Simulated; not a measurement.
# ZnO4C4H4, PBE: a self-consistent calculation at fixed positions

Program: an electronic-structure code (development build), plane waves with its own PAW datasets. The cell is strained, with displaced atoms. It was generated, and needn't be a real material.

## Input

Lengths are in Å, energies in eV and positions fractional. Keys for the starting density, mixing and convergence are left out.

```yaml
crystal:
  lattice:
    - [3.722119, 2.927184, -0.003856]
    - [3.720743, -2.925441, 0.013709]
    - [1.940237, 0.017861, -5.803741]
  atoms:
    - { symbol: Zn, position: [0.034258, 0.975871, 0.995187] }
    - { symbol: O, position: [0.806171, 0.208521, 0.744761] }
    - { symbol: O, position: [0.790028, 0.197497, 0.258968] }
    - { symbol: C, position: [0.393497, 0.437042, 0.595252] }
    - { symbol: C, position: [0.558392, 0.619583, 0.407205] }
    - { symbol: H, position: [0.230318, 0.534945, 0.675684] }
    - { symbol: H, position: [0.474172, 0.772453, 0.325638] }
    - { symbol: H, position: [0.324361, 0.276378, 0.502182] }
    - { symbol: H, position: [0.683793, 0.696244, 0.505638] }
    - { symbol: C, position: [0.534937, 0.187332, 0.77669] }
    - { symbol: C, position: [0.823712, 0.470035, 0.23563] }
    - { symbol: O, position: [0.39248, 0.994054, 0.899291] }
    - { symbol: O, position: [0.965731, 0.589086, 0.090503] }
kpoints:
  mp_grid: { grid: [4, 4, 3], shift: [0.5, 0.5, 0.5] }
magnetization:
  spin_polarized: false
scf:
  occupations: { method: fermi_dirac }
  lower_state_search: "off"
hamiltonian:
  pseudopotentials: { kind: paw }
  xc: pbe
basis:
  ecutwfc: 420
```

## Result

- Free energy: -6650.0709 eV per cell, -511.5439 eV per atom (its zero depends on the PAW datasets)
- Energy extrapolated to zero smearing: -6650.0709 eV per cell
- Valence electrons: 56
- k-points at the start of the run: 24
- Spin: not polarised

Electrons near each atom are the smooth valence density's integral over a sphere (radii in Å: Zn 1.40, O 0.95, C 1.06, H 0.66). The spheres may overlap, only waves up to 11 Å⁻¹ are summed, and the values aren't ionic charges.

| Atom | Electrons |
|---|---|
| Zn 1 | 12.49 |
| O 2 | 5.93 |
| O 3 | 5.91 |
| C 4 | 4.89 |
| C 5 | 5.02 |
| H 6 | 1.17 |
| H 7 | 1.26 |
| H 8 | 0.76 |
| H 9 | 0.85 |
| C 10 | 5.55 |
| C 11 | 6.24 |
| O 12 | 6.13 |
| O 13 | 6.32 |

Long-wave Fourier components of the smooth valence density, as its integral over the cell times exp(-iG·r), in electrons:

| h k l | d, Å | Re | Im |
|---|---|---|---|
| 0 0 1 | 5.806 | 11.7 | 0.65 |
| 0 1 0 | 4.509 | 5.62 | -7.05 |
| 1 0 0 | 4.503 | 5.48 | 7.40 |
| 1 0 1 | 3.977 | 21.8 | -9.81 |
| 0 1 1 | 3.959 | 20.0 | 10.4 |
| 1 1 1 | 3.557 | -4.51 | -0.58 |
| 1 1 0 | 3.531 | 10.9 | -2.33 |
| 0 1 -1 | 3.264 | 8.07 | -4.26 |
| 1 0 -1 | 3.249 | 7.56 | 3.49 |
| 1 -1 0 | 2.926 | -3.22 | -4.28 |
| 0 0 2 | 2.903 | 1.10 | 1.14 |
| 1 0 2 | 2.707 | 6.23 | -19.7 |
| 1 1 2 | 2.699 | 5.15 | 0.37 |
| 0 1 2 | 2.695 | 4.85 | 21.1 |

This state isn't known to be the ground state.
